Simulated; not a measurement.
# H4PtNa2CdCl2, LDA: a self-consistent calculation at fixed positions

Program: an electronic-structure code (development build), plane waves with its own PAW datasets. The cell is a stack of two films. It was generated, and needn't be a real material.

## Input

Lengths are in Å, energies in eV and positions fractional. Keys for the starting density, mixing and convergence are left out.

```yaml
crystal:
  lattice:
    - [4.196846, 0.007899, 0.0115]
    - [-1.996567, -3.798064, -0.090387]
    - [0.025855, 0.216964, 10.099914]
  atoms:
    - { symbol: H, position: [0.677969, 0.328353, 0.389313] }
    - { symbol: H, position: [0.806646, 0.066799, 0.15406] }
    - { symbol: H, position: [0.384856, 0.739891, 0.144162] }
    - { symbol: H, position: [0.23064, 0.886998, 0.39405] }
    - { symbol: Pt, position: [0.518462, 0.017555, 0.248273] }
    - { symbol: Na, position: [0.213273, 0.323186, 0.415635] }
    - { symbol: Na, position: [0.865411, 0.655727, 0.144884] }
    - { symbol: Cd, position: [0.198674, 0.25504, 0.629381] }
    - { symbol: Cl, position: [0.187469, 0.224381, 0.950597] }
    - { symbol: Cl, position: [0.582362, 0.919464, 0.730934] }
kpoints:
  mp_grid: { grid: [5, 5, 2], shift: [0.5, 0.5, 0.5] }
magnetization:
  spin_polarized: false
scf:
  occupations: { method: fermi_dirac }
  lower_state_search: "off"
hamiltonian:
  pseudopotentials: { kind: paw }
  xc: lda
basis:
  ecutwfc: 420
```

## Result

- Free energy: -25446.3735 eV per cell, -2544.6374 eV per atom (its zero depends on the PAW datasets)
- Energy extrapolated to zero smearing: -25446.3269 eV per cell
- Valence electrons: 74
- k-points at the start of the run: 25
- Spin: not polarised

Electrons near each atom are the smooth valence density's integral over a sphere (radii in Å: H 0.66, Pt 1.40, Na 1.40, Cd 1.40, Cl 1.28). The spheres may overlap, only waves up to 11 Å⁻¹ are summed, and the values aren't ionic charges.

| Atom | Electrons |
|---|---|
| H 1 | 0.64 |
| H 2 | 0.80 |
| H 3 | 0.83 |
| H 4 | 0.61 |
| Pt 5 | 17.56 |
| Na 6 | 8.80 |
| Na 7 | 8.56 |
| Cd 8 | 18.64 |
| Cl 9 | 6.07 |
| Cl 10 | 6.08 |

Long-wave Fourier components of the smooth valence density, as its integral over the cell times exp(-iG·r), in electrons:

| h k l | d, Å | Re | Im |
|---|---|---|---|
| 0 0 1 | 10.092 | -9.83 | -8.70 |
| 0 0 2 | 5.046 | -14.8 | -15.9 |
| 0 1 0 | 3.792 | 10.8 | -19.2 |
| 1 0 0 | 3.711 | -4.22 | -16.3 |
| 1 -1 0 | 3.633 | 9.27 | 7.70 |
| 0 1 -1 | 3.602 | -9.24 | 20.2 |
| 1 0 -1 | 3.501 | -11.5 | 6.51 |
| 0 1 1 | 3.499 | 11.3 | 10.6 |
| 1 0 1 | 3.465 | 11.6 | 23.1 |
| 1 -1 1 | 3.447 | -18.8 | 8.73 |
| 1 -1 -1 | 3.389 | 1.43 | -27.1 |
| 0 0 3 | 3.364 | 7.52 | 9.51 |
| 0 1 -2 | 3.097 | -14.3 | -7.55 |
| 1 0 -2 | 3.012 | 14.0 | -4.21 |

This state isn't known to be the ground state.
